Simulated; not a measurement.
# C3B, PBE: a self-consistent calculation at fixed positions

Program: an electronic-structure code (development build), plane waves with its own PAW datasets. The system is an isolated atom, molecule or cluster in a periodic box.

## Input

Lengths are in Å, energies in eV and positions fractional. Keys for the starting density, mixing and convergence are left out.

```yaml
crystal:
  lattice:
    - [13.128268, 0.0, 0.0]
    - [0.0, 13.128268, 0.0]
    - [0.0, 0.0, 13.128268]
  atoms:
    - { symbol: C, position: [0.417150003, 0.417150003, 0.5] }
    - { symbol: C, position: [0.623244522, 0.49134403, 0.5] }
    - { symbol: B, position: [0.5, 0.5, 0.5] }
    - { symbol: C, position: [0.49134403, 0.623244522, 0.5] }
kpoints:
  mp_grid: { grid: [1, 1, 1], shift: [0.0, 0.0, 0.0] }
magnetization:
  spin_polarized: false
scf:
  occupations: { method: fermi_dirac, width: 0.027 }
  lower_state_search: "off"
hamiltonian:
  pseudopotentials: { kind: paw }
  xc: pbe
total_charge: 1
basis:
  ecutwfc: 420
```

## Result

- Free energy: -884.5928 eV per cell, -221.1482 eV per atom (its zero depends on the PAW datasets)
- Energy extrapolated to zero smearing: -884.5928 eV per cell
- Valence electrons: 14
- k-points at the start of the run: 1
- Spin: not polarised

Electrons near each atom are the smooth valence density's integral over a sphere (radii in Å: C 1.06, B 1.15). The spheres may overlap, only waves up to 11 Å⁻¹ are summed, and the values aren't ionic charges.

| Atom | Electrons |
|---|---|
| C 1 | 3.12 |
| C 2 | 3.05 |
| B 3 | 3.53 |
| C 4 | 3.05 |

Long-wave Fourier components of the smooth valence density, as its integral over the cell times exp(-iG·r), in electrons:

| h k l | d, Å | Re | Im |
|---|---|---|---|
| 0 0 1 | 13.128 | -13.5 | 0.00 |
| 0 1 0 | 13.128 | -12.0 | 0.53 |
| 1 0 0 | 13.128 | -12.0 | 0.53 |
| 0 1 1 | 9.283 | 11.6 | -0.51 |
| 0 1 -1 | 9.283 | 11.6 | -0.51 |
| 1 0 1 | 9.283 | 11.6 | -0.51 |
| 1 0 -1 | 9.283 | 11.6 | -0.51 |
| 1 1 0 | 9.283 | 9.61 | -1.63 |
| 1 -1 0 | 9.283 | 10.8 | 0.00 |
| 1 1 1 | 7.580 | -9.29 | 1.58 |
| 1 1 -1 | 7.580 | -9.29 | 1.58 |
| 1 -1 1 | 7.580 | -10.5 | 0.00 |
| 1 -1 -1 | 7.580 | -10.5 | 0.00 |
| 0 0 2 | 6.564 | 12.3 | 0.00 |

This state isn't known to be the ground state.
